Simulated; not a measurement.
# Fe2Sn4S8, a composed functional: a self-consistent calculation at fixed positions

Program: an electronic-structure code (development build), plane waves with its own PAW datasets. The cell is a known structure type with other elements put in, at an estimated volume. It was generated, and needn't be a real material.

## Input

Lengths are in Å, energies in eV and positions fractional. Keys for the starting density, mixing and convergence are left out.

```yaml
crystal:
  lattice:
    - [0.0, 5.30431972, 5.30431972]
    - [5.30431972, 0.0, 5.30431972]
    - [5.30431972, 5.30431972, 0.0]
  atoms:
    - { symbol: Fe, position: [0.0, 0.0, 0.0] }
    - { symbol: Fe, position: [0.25, 0.25, 0.25] }
    - { symbol: Sn, position: [0.625, 0.625, 0.625] }
    - { symbol: Sn, position: [0.125, 0.625, 0.625] }
    - { symbol: Sn, position: [0.625, 0.625, 0.125] }
    - { symbol: Sn, position: [0.625, 0.125, 0.625] }
    - { symbol: S, position: [0.384, 0.384, 0.384] }
    - { symbol: S, position: [0.402, 0.866, 0.866] }
    - { symbol: S, position: [0.384, 0.384, 0.848] }
    - { symbol: S, position: [0.866, 0.402, 0.866] }
    - { symbol: S, position: [0.848, 0.384, 0.384] }
    - { symbol: S, position: [0.866, 0.866, 0.866] }
    - { symbol: S, position: [0.384, 0.848, 0.384] }
    - { symbol: S, position: [0.866, 0.866, 0.402] }
kpoints:
  mp_grid: { grid: [3, 3, 3], shift: [0.0, 0.0, 0.0] }
magnetization:
  spin_polarized: false
scf:
  occupations: { method: methfessel_paxton, width: 0.0531 }
  lower_state_search: "off"
hamiltonian:
  pseudopotentials: { kind: paw }
  xc: { exchange: r2scan, correlation: pbe }
basis:
  ecutwfc: 500
```

## Result

- Free energy: -40371.5621 eV per cell, -2883.6830 eV per atom (its zero depends on the PAW datasets)
- Energy extrapolated to zero smearing: -40371.5597 eV per cell
- Valence electrons: 136
- k-points at the start of the run: 4
- Spin: not polarised

Electrons near each atom are the smooth valence density's integral over a sphere (radii in Å: Fe 1.40, Sn 1.40, S 1.32). The spheres may overlap, only waves up to 11 Å⁻¹ are summed, and the values aren't ionic charges.

| Atom | Electrons |
|---|---|
| Fe 1 | 15.24 |
| Fe 2 | 15.24 |
| Sn 3 | 12.27 |
| Sn 4 | 12.27 |
| Sn 5 | 12.27 |
| Sn 6 | 12.27 |
| S 7 | 5.45 |
| S 8 | 5.45 |
| S 9 | 5.45 |
| S 10 | 5.45 |
| S 11 | 5.45 |
| S 12 | 5.45 |
| S 13 | 5.45 |
| S 14 | 5.45 |

Long-wave Fourier components of the smooth valence density, as its integral over the cell times exp(-iG·r), in electrons:

| h k l | d, Å | Re | Im |
|---|---|---|---|
| 0 0 1 | 6.125 | -4.52 | 4.52 |
| 0 1 0 | 6.125 | -4.52 | 4.52 |
| 1 0 0 | 6.125 | -4.52 | 4.52 |
| 1 1 1 | 6.125 | -4.52 | -4.52 |
| 0 1 -1 | 3.751 | 25.8 | 0.00 |
| 1 0 -1 | 3.751 | 25.8 | 0.00 |
| 1 1 2 | 3.751 | 25.8 | 0.00 |
| 1 2 1 | 3.751 | 25.8 | 0.00 |
| 1 -1 0 | 3.751 | 25.8 | 0.00 |
| 2 1 1 | 3.751 | 25.8 | 0.00 |
| 0 1 2 | 3.199 | 23.3 | 23.3 |
| 0 2 1 | 3.199 | 23.3 | 23.3 |
| 1 0 2 | 3.199 | 23.3 | 23.3 |
| 1 1 -1 | 3.199 | 23.3 | -23.3 |

This state isn't known to be the ground state.
